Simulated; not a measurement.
# HgInF6, a composed functional: a self-consistent calculation at fixed positions

Program: an electronic-structure code (development build), plane waves with its own PAW datasets. The cell is a known structure type with other elements put in, then strained and with its atoms displaced. It was generated, and needn't be a real material.

## Input

Lengths are in Å, energies in eV and positions fractional. Keys for the starting density, mixing and convergence are left out.

```yaml
crystal:
  lattice:
    - [2.665049, 4.488753, -0.085032]
    - [-2.617988, 4.461582, -0.091053]
    - [-2.628338, 1.388025, 4.739027]
  atoms:
    - { symbol: Hg, position: [0.986455, 0.014267, 0.987187] }
    - { symbol: In, position: [0.483837, 0.001719, 0.494671] }
    - { symbol: F, position: [0.243366, 0.860652, 0.778539] }
    - { symbol: F, position: [0.902389, 0.498367, 0.771254] }
    - { symbol: F, position: [0.626645, 0.182324, 0.756247] }
    - { symbol: F, position: [0.757767, 0.162976, 0.239578] }
    - { symbol: F, position: [0.12324, 0.524335, 0.254007] }
    - { symbol: F, position: [0.383506, 0.872952, 0.249707] }
kpoints:
  mp_grid: { grid: [4, 5, 4], shift: [0.5, 0.0, 0.0] }
magnetization:
  spin_polarized: false
scf:
  occupations: { method: fermi_dirac }
  lower_state_search: "off"
hamiltonian:
  pseudopotentials: { kind: paw }
  xc:
    exchange: { pbe: { weight: 1.0, kappa: 0.845, mu: 0.2179 } }
    correlation: lda
basis:
  ecutwfc: 420
```

## Result

- Free energy: -24460.0683 eV per cell, -3057.5085 eV per atom (its zero depends on the PAW datasets)
- Energy extrapolated to zero smearing: -24459.9945 eV per cell
- Valence electrons: 75
- k-points at the start of the run: 40
- Spin: not polarised

Electrons near each atom are the smooth valence density's integral over a sphere (radii in Å: Hg 1.40, In 1.40, F 0.96). The spheres may overlap, only waves up to 11 Å⁻¹ are summed, and the values aren't ionic charges.

| Atom | Electrons |
|---|---|
| Hg 1 | 19.46 |
| In 2 | 11.51 |
| F 3 | 6.78 |
| F 4 | 6.74 |
| F 5 | 6.84 |
| F 6 | 6.71 |
| F 7 | 6.77 |
| F 8 | 6.78 |

Long-wave Fourier components of the smooth valence density, as its integral over the cell times exp(-iG·r), in electrons:

| h k l | d, Å | Re | Im |
|---|---|---|---|
| 0 0 1 | 4.769 | 8.66 | 0.76 |
| 1 0 0 | 4.331 | 7.18 | -0.13 |
| 1 1 0 | 4.316 | 9.64 | -0.80 |
| 0 1 1 | 4.290 | 7.41 | -1.23 |
| 1 0 -1 | 3.882 | 27.9 | -0.11 |
| 0 1 0 | 3.864 | 24.9 | -2.23 |
| 1 1 1 | 3.728 | 26.7 | 1.89 |
| 1 1 -1 | 2.847 | 16.8 | -1.88 |
| 1 0 1 | 2.793 | 15.3 | 3.64 |
| 0 1 2 | 2.777 | 15.5 | 1.47 |
| 1 -1 -1 | 2.641 | 2.04 | -0.16 |
| 2 1 0 | 2.608 | 3.55 | 4.71 |
| 1 2 1 | 2.585 | 4.36 | 4.81 |
| 1 0 -2 | 2.444 | 1.76 | -1.75 |

This state isn't known to be the ground state.
